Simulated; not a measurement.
# Te2, PBE: a self-consistent calculation at fixed positions

Program: an electronic-structure code (development build), plane waves with its own PAW datasets. The system is an isolated atom, molecule or cluster in a periodic box.

## Input

Lengths are in Å, energies in eV and positions fractional. Keys for the starting density, mixing and convergence are left out.

```yaml
crystal:
  lattice:
    - [12.421241, 0.0, 0.0]
    - [0.0, 10.728025, 0.0]
    - [0.0, 0.0, 14.320659]
  atoms:
    - { symbol: Te, position: [0.46138, 0.466491, 0.243009] }
    - { symbol: Te, position: [0.397379, 0.449658, 0.066768] }
kpoints:
  mp_grid: { grid: [1, 1, 1], shift: [0.0, 0.0, 0.0] }
magnetization:
  spin_polarized: false
scf:
  occupations: { method: gaussian, width: 0.0448 }
  lower_state_search: "off"
hamiltonian:
  pseudopotentials: { kind: paw }
  xc: pbe
basis:
  ecutwfc: 420
```

## Result

- Free energy: -13958.0592 eV per cell, -6979.0296 eV per atom (its zero depends on the PAW datasets)
- Energy extrapolated to zero smearing: -13958.0339 eV per cell
- Valence electrons: 32
- k-points at the start of the run: 1
- Spin: not polarised

Electrons near each atom are the smooth valence density's integral over a sphere (radii in Å: Te 1.40). The spheres may overlap, only waves up to 11 Å⁻¹ are summed, and the values aren't ionic charges.

| Atom | Electrons |
|---|---|
| Te 1 | 13.96 |
| Te 2 | 13.96 |

Long-wave Fourier components of the smooth valence density, as its integral over the cell times exp(-iG·r), in electrons:

| h k l | d, Å | Re | Im |
|---|---|---|---|
| 0 0 1 | 14.321 | 14.9 | -21.9 |
| 1 0 0 | 12.421 | -27.2 | -12.9 |
| 0 1 0 | 10.728 | -29.3 | -7.89 |
| 1 0 1 | 9.383 | -18.9 | 11.1 |
| 1 0 -1 | 9.383 | -4.30 | -27.7 |
| 0 1 1 | 8.586 | -18.4 | 15.8 |
| 0 1 -1 | 8.586 | -8.50 | -24.5 |
| 1 1 0 | 8.119 | 21.5 | 18.4 |
| 1 -1 0 | 8.119 | 28.4 | 5.18 |
| 0 0 2 | 7.160 | -4.73 | -12.0 |
| 1 1 1 | 7.063 | 19.1 | -5.19 |
| 1 1 -1 | 7.063 | -2.97 | 27.0 |
| 1 -1 1 | 7.063 | 15.3 | -15.5 |
| 1 -1 -1 | 7.063 | 10.6 | 23.9 |

This state isn't known to be the ground state.
